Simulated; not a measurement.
# K3Yb3Se6, BLYP +U: a self-consistent calculation at fixed positions

Program: an electronic-structure code (development build), plane waves with its own PAW datasets. The cell is a slab in vacuum. It was generated, and needn't be a real material.

## Input

Lengths are in Å, energies in eV and positions fractional. Keys for the starting density, mixing and convergence are left out.

```yaml
crystal:
  lattice:
    - [4.146525, 0.0, 0.0]
    - [0.175992, -8.15258, 0.0]
    - [0.0, 0.0, 18.174275]
  atoms:
    - { symbol: K, position: [0.381461, 0.529237, 0.048583] }
    - { symbol: K, position: [0.865867, 0.65495, 0.239159] }
    - { symbol: K, position: [0.394427, 0.790332, 0.446283] }
    - { symbol: Yb, position: [0.86888, 0.036096, 0.0521] }
    - { symbol: Yb, position: [0.377676, 0.164407, 0.250496] }
    - { symbol: Yb, position: [0.906889, 0.289945, 0.435683] }
    - { symbol: Se, position: [0.373537, 0.893222, 0.137599] }
    - { symbol: Se, position: [0.899925, 0.009173, 0.327539] }
    - { symbol: Se, position: [0.409166, 0.154835, 0.53086] }
    - { symbol: Se, position: [0.871334, 0.30332, 0.154076] }
    - { symbol: Se, position: [0.384771, 0.443418, 0.349163] }
    - { symbol: Se, position: [0.902497, 0.565722, 0.540187] }
kpoints:
  mp_grid: { grid: [4, 3, 1], shift: [0.5, 0.0, 0.0] }
magnetization:
  spin_polarized: false
scf:
  occupations: { method: fermi_dirac, width: 0.0196 }
hamiltonian:
  pseudopotentials: { kind: paw }
  xc: blyp
  hubbard:
    projectors: all-electron-ortho-atomic
    sites: [{ species: Yb, l: f, u_eff: 2.17 }]
basis:
  ecutwfc: 420
```

## Result

- Free energy: -78979.7789 eV per cell, -6581.6482 eV per atom (its zero depends on the PAW datasets)
- Energy extrapolated to zero smearing: -78979.7640 eV per cell
- Valence electrons: 195
- k-points at the start of the run: 6
- Spin: not polarised

Electrons near each atom are the smooth valence density's integral over a sphere (radii in Å: K 1.40, Yb 1.40, Se 1.40). The spheres may overlap, only waves up to 11 Å⁻¹ are summed, and the values aren't ionic charges.

| Atom | Electrons |
|---|---|
| K 1 | 7.81 |
| K 2 | 7.83 |
| K 3 | 7.83 |
| Yb 4 | 22.08 |
| Yb 5 | 22.03 |
| Yb 6 | 21.96 |
| Se 7 | 15.06 |
| Se 8 | 15.10 |
| Se 9 | 14.81 |
| Se 10 | 15.08 |
| Se 11 | 15.08 |
| Se 12 | 14.73 |

Eigenvalues of the Hubbard occupation matrices (for one spin):

- Yb 4 4f: 0.97 0.99 0.99 1.00 1.00 1.00 1.00
- Yb 5 4f: 0.91 0.95 0.98 1.00 1.00 1.00 1.00
- Yb 6 4f: 0.91 0.94 0.97 0.99 1.00 1.00 1.00

Long-wave Fourier components of the smooth valence density, as the integral over the cell of the density times exp(-iG·r), in electrons:

| h k l | d, Å | Re | Im |
|---|---|---|---|
| 0 0 1 | 18.174 | -27.3 | -99.8 |
| 0 0 2 | 9.087 | 21.8 | -13.8 |
| 0 1 0 | 8.153 | 19.8 | -47.6 |
| 0 1 1 | 7.439 | -1.31 | -1.09 |
| 0 1 -1 | 7.439 | 55.2 | 36.0 |
| 0 1 2 | 6.068 | 2.66 | -14.4 |
| 0 1 -2 | 6.068 | -15.4 | 15.3 |
| 0 0 3 | 6.058 | -17.1 | -17.4 |
| 0 1 3 | 4.863 | 6.63 | 0.81 |
| 0 1 -3 | 4.863 | 8.92 | 10.6 |
| 0 0 4 | 4.544 | 11.9 | -26.0 |
| 1 0 0 | 4.146 | 10.1 | 7.46 |
| 0 2 0 | 4.076 | 8.90 | -14.7 |
| 1 0 1 | 4.042 | -3.86 | 4.75 |

This state isn't known to be the ground state.
